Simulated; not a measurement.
# Pb2Fe2, a composed functional: a self-consistent calculation at fixed positions

Program: an electronic-structure code (development build), plane waves with its own PAW datasets. The cell is a known structure type with other elements put in, then strained and with its atoms displaced. It was generated, and needn't be a real material.

## Input

Lengths are in Å, energies in eV and positions fractional. Keys for the starting density, mixing and convergence are left out.

```yaml
crystal:
  lattice:
    - [3.77147, -0.018301, 0.119894]
    - [-1.901584, 3.222113, -0.037879]
    - [0.194699, 0.041382, 6.271346]
  atoms:
    - { symbol: Pb, position: [0.35783, 0.669652, 0.989522] }
    - { symbol: Pb, position: [0.726091, 0.395123, 0.495164] }
    - { symbol: Fe, position: [0.361147, 0.685264, 0.394282] }
    - { symbol: Fe, position: [0.672474, 0.357076, 0.881967] }
kpoints:
  mp_grid: { grid: [6, 6, 3], shift: [0.5, 0.5, 0.5] }
magnetization:
  spin_polarized: false
scf:
  occupations: { method: fermi_dirac }
  lower_state_search: "off"
hamiltonian:
  pseudopotentials: { kind: paw }
  xc: { exchange: pbe, correlation: pbe }
basis:
  ecutwfc: 420
```

## Result

- Free energy: -32764.2610 eV per cell, -8191.0653 eV per atom (its zero depends on the PAW datasets)
- Energy extrapolated to zero smearing: -32764.1398 eV per cell
- Valence electrons: 60
- k-points at the start of the run: 54
- Spin: not polarised

Electrons near each atom are the smooth valence density's integral over a sphere (radii in Å: Pb 1.40, Fe 1.40). The spheres may overlap, only waves up to 11 Å⁻¹ are summed, and the values aren't ionic charges.

| Atom | Electrons |
|---|---|
| Pb 1 | 12.69 |
| Pb 2 | 12.76 |
| Fe 3 | 16.50 |
| Fe 4 | 16.53 |

Long-wave Fourier components of the smooth valence density, as its integral over the cell times exp(-iG·r), in electrons:

| h k l | d, Å | Re | Im |
|---|---|---|---|
| 0 0 1 | 6.261 | -0.75 | 1.29 |
| 1 -1 0 | 3.264 | -17.2 | 0.11 |
| 1 0 0 | 3.234 | -19.5 | 3.06 |
| 0 1 0 | 3.213 | -22.4 | 3.72 |
| 0 0 2 | 3.131 | 19.5 | 24.7 |
| 1 -1 1 | 2.952 | 14.2 | -2.54 |
| 1 0 1 | 2.948 | -13.3 | 2.00 |
| 0 1 1 | 2.875 | 12.3 | -6.04 |
| 0 1 -1 | 2.842 | -11.1 | -2.01 |
| 1 -1 -1 | 2.840 | -11.0 | -2.79 |
| 1 0 -1 | 2.805 | 9.71 | 1.06 |
| 1 0 2 | 2.321 | -7.16 | -10.9 |
| 1 -1 2 | 2.315 | -5.96 | -6.93 |
| 0 1 2 | 2.258 | -9.50 | -7.35 |

This state isn't known to be the ground state.
